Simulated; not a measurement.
# Rb2NaCrF6, PBEsol: a self-consistent calculation at fixed positions

Program: an electronic-structure code (development build), plane waves with its own PAW datasets. The cell is a slab in vacuum. It was generated, and needn't be a real material.

## Input

Lengths are in Å, energies in eV and positions fractional. Keys for the starting density, mixing and convergence are left out.

```yaml
crystal:
  lattice:
    - [8.387547, 0.0, 0.0]
    - [0.017644, -5.928549, 0.0]
    - [0.0, 0.0, 18.88287864]
  atoms:
    - { symbol: Rb, position: [0.591252, 0.894227, 0.54985677] }
    - { symbol: Rb, position: [0.124126, 0.872766, 0.52762575] }
    - { symbol: Na, position: [0.896393, 0.387155, 0.53516547] }
    - { symbol: Cr, position: [0.398317, 0.380116, 0.53076497] }
    - { symbol: F, position: [0.891255, 0.123075, 0.45014323] }
    - { symbol: F, position: [0.391703, 0.632699, 0.46877113] }
    - { symbol: F, position: [0.365736, 0.181847, 0.46882702] }
    - { symbol: F, position: [0.884874, 0.653889, 0.4538159] }
    - { symbol: F, position: [0.620199, 0.375225, 0.53114814] }
    - { symbol: F, position: [0.17986, 0.402517, 0.53920578] }
kpoints:
  mp_grid: { grid: [2, 3, 1], shift: [0.0, 0.0, 0.0] }
magnetization:
  spin_polarized: false
scf:
  occupations: { method: gaussian, width: 0.1478 }
  lower_state_search: "off"
hamiltonian:
  pseudopotentials: { kind: paw }
  xc: pbesol
efield:
  axis: 3
  dipole_correction: true
basis:
  ecutwfc: 420
```

## Result

- Free energy: -16062.5617 eV per cell, -1606.2562 eV per atom (its zero depends on the PAW datasets)
- Energy extrapolated to zero smearing: -16062.4567 eV per cell
- Valence electrons: 83
- k-points at the start of the run: 4
- Spin: not polarised

Electrons near each atom are the smooth valence density's integral over a sphere (radii in Å: Rb 1.40, Na 1.40, Cr 1.40, F 0.96). The spheres may overlap, only waves up to 11 Å⁻¹ are summed, and the values aren't ionic charges.

| Atom | Electrons |
|---|---|
| Rb 1 | 7.44 |
| Rb 2 | 7.45 |
| Na 3 | 8.36 |
| Cr 4 | 14.70 |
| F 5 | 6.56 |
| F 6 | 6.64 |
| F 7 | 6.72 |
| F 8 | 6.57 |
| F 9 | 6.68 |
| F 10 | 6.70 |

Long-wave Fourier components of the smooth valence density, as the integral over the cell of the density times exp(-iG·r), in electrons:

| h k l | d, Å | Re | Im |
|---|---|---|---|
| 0 0 1 | 18.883 | -79.7 | 4.54 |
| 0 0 2 | 9.441 | 70.7 | -8.35 |
| 1 0 0 | 8.387 | -5.97 | -5.78 |
| 1 0 1 | 7.665 | 7.50 | 2.68 |
| 1 0 -1 | 7.665 | 4.23 | 9.09 |
| 0 0 3 | 6.294 | -57.3 | 11.0 |
| 1 0 2 | 6.271 | -8.59 | -0.50 |
| 1 0 -2 | 6.271 | -2.66 | -11.9 |
| 0 1 0 | 5.928 | -15.6 | -13.1 |
| 0 1 1 | 5.656 | 17.8 | 9.99 |
| 0 1 -1 | 5.656 | 12.9 | 15.7 |
| 1 0 3 | 5.034 | 9.21 | -0.41 |
| 1 0 -3 | 5.034 | 1.62 | 13.7 |
| 0 1 2 | 5.021 | -19.4 | -6.45 |

This state isn't known to be the ground state. Spin polarisation was switched off, and a magnetic state may lie much lower.
